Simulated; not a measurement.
# PrO3Ba, PBE +U with spin-orbit coupling: a self-consistent calculation at fixed positions

Program: an electronic-structure code (development build), plane waves with its own PAW datasets. The cell is a known structure type with other elements put in, at an estimated volume. It was generated, and needn't be a real material.

## Input

Lengths are in Å, energies in eV and positions fractional. Keys for the starting density, mixing and convergence are left out.

```yaml
crystal:
  lattice:
    - [4.52134555, 0.0, 0.0]
    - [0.0, 4.52134555, 0.0]
    - [0.0, 0.0, 4.52134555]
  atoms:
    - { symbol: Pr, position: [0.0, 0.0, 0.0] }
    - { symbol: O, position: [0.5, 0.0, 0.0] }
    - { symbol: O, position: [0.0, 0.5, 0.0] }
    - { symbol: O, position: [0.0, 0.0, 0.5] }
    - { symbol: Ba, position: [0.5, 0.5, 0.5] }
kpoints:
  mp_grid: { grid: [4, 4, 4], shift: [0.5, 0.5, 0.5] }
magnetization:
  noncollinear: true
  spin_orbit: true
scf:
  occupations: { method: fermi_dirac }
hamiltonian:
  pseudopotentials: { kind: paw_fr }
  xc: pbe
  hubbard:
    projectors: all-electron-ortho-atomic
    sites: [{ species: Pr, l: f, u_eff: 4.74 }]
    double_counting: amf
basis:
  ecutwfc: 420
```

## Result

- Free energy: -14606.3176 eV per cell, -2921.2635 eV per atom (its zero depends on the PAW datasets)
- Energy extrapolated to zero smearing: -14606.2822 eV per cell
- Valence electrons: 41
- k-points at the start of the run: 32 (the crystal's symmetry wasn't imposed)
- Spin: spinor wavefunctions, with every site's spin moment under 0.01 μB

Electrons near each atom are the smooth valence density's integral over a sphere (radii in Å: Pr 1.40, O 0.95, Ba 1.40). The spheres may overlap, only waves up to 11 Å⁻¹ are summed, and the values aren't ionic charges.

| Atom | Electrons |
|---|---|
| Pr 1 | 10.67 |
| O 2 | 5.61 |
| O 3 | 5.60 |
| O 4 | 5.60 |
| Ba 5 | 7.28 |

Eigenvalues of the Hubbard occupation matrices (spin and orbital together):

- Pr 1 4f: 0.01 0.01 0.04 0.04 0.04 0.04 0.05 0.05 0.10 0.10 0.12 0.12 0.78 0.78

Long-wave Fourier components of the smooth valence density, as the integral over the cell of the density times exp(-iG·r), in electrons:

| h k l | d, Å | Re | Im |
|---|---|---|---|
| 0 0 1 | 4.521 | 8.17 | 0.00 |
| 0 1 0 | 4.521 | 8.17 | 0.00 |
| 1 0 0 | 4.521 | 8.15 | 0.00 |
| 0 1 1 | 3.197 | 5.18 | 0.00 |
| 0 1 -1 | 3.197 | 5.18 | 0.00 |
| 1 0 1 | 3.197 | 5.16 | 0.00 |
| 1 0 -1 | 3.197 | 5.17 | 0.00 |
| 1 1 0 | 3.197 | 5.16 | 0.00 |
| 1 -1 0 | 3.197 | 5.17 | 0.00 |
| 1 1 1 | 2.610 | -10.3 | 0.00 |
| 1 1 -1 | 2.610 | -10.3 | 0.00 |
| 1 -1 1 | 2.610 | -10.3 | 0.00 |
| 1 -1 -1 | 2.610 | -10.3 | 0.00 |
| 0 0 2 | 2.261 | 15.6 | 0.00 |

A later search on this cell and these settings reached a state 190 meV per atom lower, so the state above isn't the ground state. An open f shell has many self-consistent states, and a run often ends in a higher one.
